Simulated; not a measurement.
# Bi4I4S4, PBE: a self-consistent calculation at fixed positions

Program: an electronic-structure code (development build), plane waves with its own PAW datasets. The cell is strained, with displaced atoms. It was generated, and needn't be a real material.

## Input

Lengths are in Å, energies in eV and positions fractional. Keys for the starting density, mixing and convergence are left out.

```yaml
crystal:
  lattice:
    - [8.240578, 0.06132, 0.081018]
    - [0.07357, 9.888426, 0.128514]
    - [0.039647, 0.052419, 4.057642]
  atoms:
    - { symbol: Bi, position: [0.124759, 0.126738, 0.230585] }
    - { symbol: Bi, position: [0.856075, 0.856647, 0.738595] }
    - { symbol: Bi, position: [0.617785, 0.371246, 0.241608] }
    - { symbol: Bi, position: [0.359031, 0.623718, 0.746291] }
    - { symbol: I, position: [0.480065, 0.784933, 0.181545] }
    - { symbol: I, position: [0.517342, 0.183651, 0.775974] }
    - { symbol: I, position: [0.994644, 0.66268, 0.216657] }
    - { symbol: I, position: [0.016656, 0.327454, 0.745224] }
    - { symbol: S, position: [0.820643, 0.044328, 0.233114] }
    - { symbol: S, position: [0.174276, 0.955683, 0.722608] }
    - { symbol: S, position: [0.316613, 0.447664, 0.243241] }
    - { symbol: S, position: [0.663214, 0.538064, 0.728652] }
kpoints:
  mp_grid: { grid: [3, 2, 5], shift: [0.5, 0.0, 0.5] }
magnetization:
  spin_polarized: false
scf:
  occupations: { method: fermi_dirac }
  lower_state_search: "off"
hamiltonian:
  pseudopotentials: { kind: paw }
  xc: pbe
basis:
  ecutwfc: 420
```

## Result

- Free energy: -83247.7144 eV per cell, -6937.3095 eV per atom (its zero depends on the PAW datasets)
- Energy extrapolated to zero smearing: -83247.7141 eV per cell
- Valence electrons: 152
- k-points at the start of the run: 16
- Spin: not polarised

Electrons near each atom are the smooth valence density's integral over a sphere (radii in Å: Bi 1.40, I 1.40, S 1.32). The spheres may overlap, only waves up to 11 Å⁻¹ are summed, and the values aren't ionic charges.

| Atom | Electrons |
|---|---|
| Bi 1 | 12.74 |
| Bi 2 | 12.65 |
| Bi 3 | 12.82 |
| Bi 4 | 12.86 |
| I 5 | 15.25 |
| I 6 | 15.18 |
| I 7 | 15.13 |
| I 8 | 15.15 |
| S 9 | 5.26 |
| S 10 | 5.28 |
| S 11 | 5.35 |
| S 12 | 5.36 |

Long-wave Fourier components of the smooth valence density, as its integral over the cell times exp(-iG·r), in electrons:

| h k l | d, Å | Re | Im |
|---|---|---|---|
| 0 1 0 | 9.885 | -7.02 | 0.62 |
| 1 0 0 | 8.239 | -0.67 | -1.89 |
| 1 1 0 | 6.375 | 8.42 | 1.63 |
| 1 -1 0 | 6.284 | 7.61 | 2.26 |
| 0 2 0 | 4.943 | -23.8 | -4.84 |
| 1 2 0 | 4.266 | -14.0 | 0.13 |
| 1 -2 0 | 4.212 | 24.9 | -1.92 |
| 2 0 0 | 4.119 | 36.8 | -2.54 |
| 0 0 1 | 4.056 | 9.68 | 1.28 |
| 2 1 0 | 3.822 | -38.4 | -3.17 |
| 0 1 1 | 3.787 | 11.2 | 5.10 |
| 2 -1 0 | 3.783 | 27.4 | 2.61 |
| 0 1 -1 | 3.719 | -9.10 | 1.30 |
| 1 0 1 | 3.667 | -5.71 | -1.63 |

This state isn't known to be the ground state.
